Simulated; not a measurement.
# EuIrCr4Si2, r2SCAN: a self-consistent calculation at fixed positions

Program: an electronic-structure code (development build), plane waves with its own PAW datasets. The cell is a known structure type with other elements put in, then strained and with its atoms displaced. It was generated, and needn't be a real material.

## Input

Lengths are in Å, energies in eV and positions fractional. Keys for the starting density, mixing and convergence are left out.

```yaml
crystal:
  lattice:
    - [4.161339, -0.030743, -0.084257]
    - [-0.030743, 4.189556, -0.054419]
    - [-0.166123, -0.107293, 8.318576]
  atoms:
    - { symbol: Eu, position: [0.002696, 0.012037, 0.494643] }
    - { symbol: Ir, position: [0.009039, 0.007951, 0.998393] }
    - { symbol: Cr, position: [0.010505, 0.502574, 0.166282] }
    - { symbol: Cr, position: [0.487969, 0.017031, 0.161261] }
    - { symbol: Cr, position: [0.000566, 0.492157, 0.849101] }
    - { symbol: Cr, position: [0.522097, 0.994608, 0.834858] }
    - { symbol: Si, position: [0.504639, 0.494944, 0.355774] }
    - { symbol: Si, position: [0.510426, 0.48565, 0.63306] }
kpoints:
  mp_grid: { grid: [4, 4, 2], shift: [0.0, 0.0, 0.5] }
magnetization:
  spin_polarized: false
scf:
  occupations: { method: gaussian, width: 0.0799 }
  lower_state_search: standard
hamiltonian:
  pseudopotentials: { kind: paw }
  xc: r2scan
basis:
  ecutwfc: 500
```

## Result

- Free energy: -35526.8915 eV per cell, -4440.8614 eV per atom (its zero depends on the PAW datasets)
- Energy extrapolated to zero smearing: -35526.8744 eV per cell
- Valence electrons: 98
- k-points at the start of the run: 16
- Spin: not polarised

Electrons near each atom are the smooth valence density's integral over a sphere (radii in Å: Eu 1.40, Ir 1.40, Cr 1.40, Si 1.40). The spheres may overlap, only waves up to 11 Å⁻¹ are summed, and the values aren't ionic charges.

| Atom | Electrons |
|---|---|
| Eu 1 | 14.65 |
| Ir 2 | 16.40 |
| Cr 3 | 13.37 |
| Cr 4 | 13.40 |
| Cr 5 | 13.39 |
| Cr 6 | 13.35 |
| Si 7 | 3.52 |
| Si 8 | 3.43 |

Long-wave Fourier components of the smooth valence density, as its integral over the cell times exp(-iG·r), in electrons:

| h k l | d, Å | Re | Im |
|---|---|---|---|
| 0 0 1 | 8.311 | 23.9 | -1.05 |
| 0 1 0 | 4.188 | 20.6 | -3.03 |
| 1 0 0 | 4.159 | 20.8 | -0.80 |
| 0 0 2 | 4.156 | 4.63 | 1.66 |
| 1 0 -1 | 3.781 | 6.08 | 0.14 |
| 0 1 -1 | 3.780 | 3.03 | -0.81 |
| 0 1 1 | 3.701 | 1.62 | 0.35 |
| 1 0 1 | 3.660 | 0.73 | -1.42 |
| 1 0 -2 | 3.001 | 23.0 | -2.64 |
| 0 1 -2 | 2.990 | 19.3 | -0.80 |
| 1 -1 0 | 2.974 | -15.5 | 1.11 |
| 1 1 0 | 2.928 | -15.7 | -0.28 |
| 0 1 2 | 2.912 | 17.6 | -0.85 |
| 1 0 2 | 2.882 | 17.7 | 1.14 |

This state isn't known to be the ground state.
